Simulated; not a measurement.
# GdS2Na, BLYP: a self-consistent calculation at fixed positions

Program: an electronic-structure code (development build), plane waves with its own PAW datasets. The cell matches entry 1534534 of the Crystallography Open Database, at 1.032 times its volume per atom.

## Input

Lengths are in Å, energies in eV and positions fractional. Keys for the starting density, mixing and convergence are left out.

```yaml
crystal:
  lattice:
    - [4.061397, 0.0, 0.0]
    - [-2.030698, 3.517277, 0.0]
    - [0.0, -2.344848, 6.722849]
  atoms:
    - { symbol: Gd, position: [0.0, 0.0, 0.0] }
    - { symbol: S, position: [0.259, 0.518, 0.777] }
    - { symbol: S, position: [0.741, 0.482, 0.223] }
    - { symbol: Na, position: [0.5, 0.0, 0.5] }
kpoints:
  mp_grid: { grid: [5, 5, 3], shift: [0.0, 0.5, 0.5] }
magnetization:
  spin_polarized: false
scf:
  occupations: { method: fermi_dirac }
  lower_state_search: "off"
hamiltonian:
  pseudopotentials: { kind: paw }
  xc: blyp
basis:
  ecutwfc: 420
```

## Result

- Free energy: -12656.7083 eV per cell, -3164.1771 eV per atom (its zero depends on the PAW datasets)
- Energy extrapolated to zero smearing: -12656.4988 eV per cell
- Valence electrons: 39
- k-points at the start of the run: 24
- Spin: not polarised

Electrons near each atom are the smooth valence density's integral over a sphere (radii in Å: Gd 1.40, S 1.32, Na 1.40). The spheres may overlap, only waves up to 11 Å⁻¹ are summed, and the values aren't ionic charges.

| Atom | Electrons |
|---|---|
| Gd 1 | 15.81 |
| S 2 | 5.38 |
| S 3 | 5.38 |
| Na 4 | 8.22 |

Long-wave Fourier components of the smooth valence density, as its integral over the cell times exp(-iG·r), in electrons:

| h k l | d, Å | Re | Im |
|---|---|---|---|
| 0 0 1 | 6.723 | 9.23 | 0.00 |
| 0 1 -1 | 3.465 | 4.30 | 0.00 |
| 1 0 0 | 3.465 | 4.30 | 0.00 |
| 1 -1 0 | 3.465 | 4.30 | 0.00 |
| 0 0 2 | 3.361 | 12.4 | 0.00 |
| 0 1 0 | 3.321 | 12.0 | 0.00 |
| 1 0 -1 | 3.321 | 12.0 | 0.00 |
| 1 -1 1 | 3.321 | 12.0 | 0.00 |
| 1 0 1 | 2.885 | 21.6 | 0.00 |
| 0 1 -2 | 2.885 | 21.6 | 0.00 |
| 1 -1 -1 | 2.885 | 21.6 | 0.00 |
| 0 1 1 | 2.651 | 1.87 | 0.00 |
| 1 0 -2 | 2.651 | 1.87 | 0.00 |
| 1 -1 2 | 2.651 | 1.87 | 0.00 |

A later search on this cell and these settings reached a state 2.4 meV per atom lower, so the state above isn't the ground state.
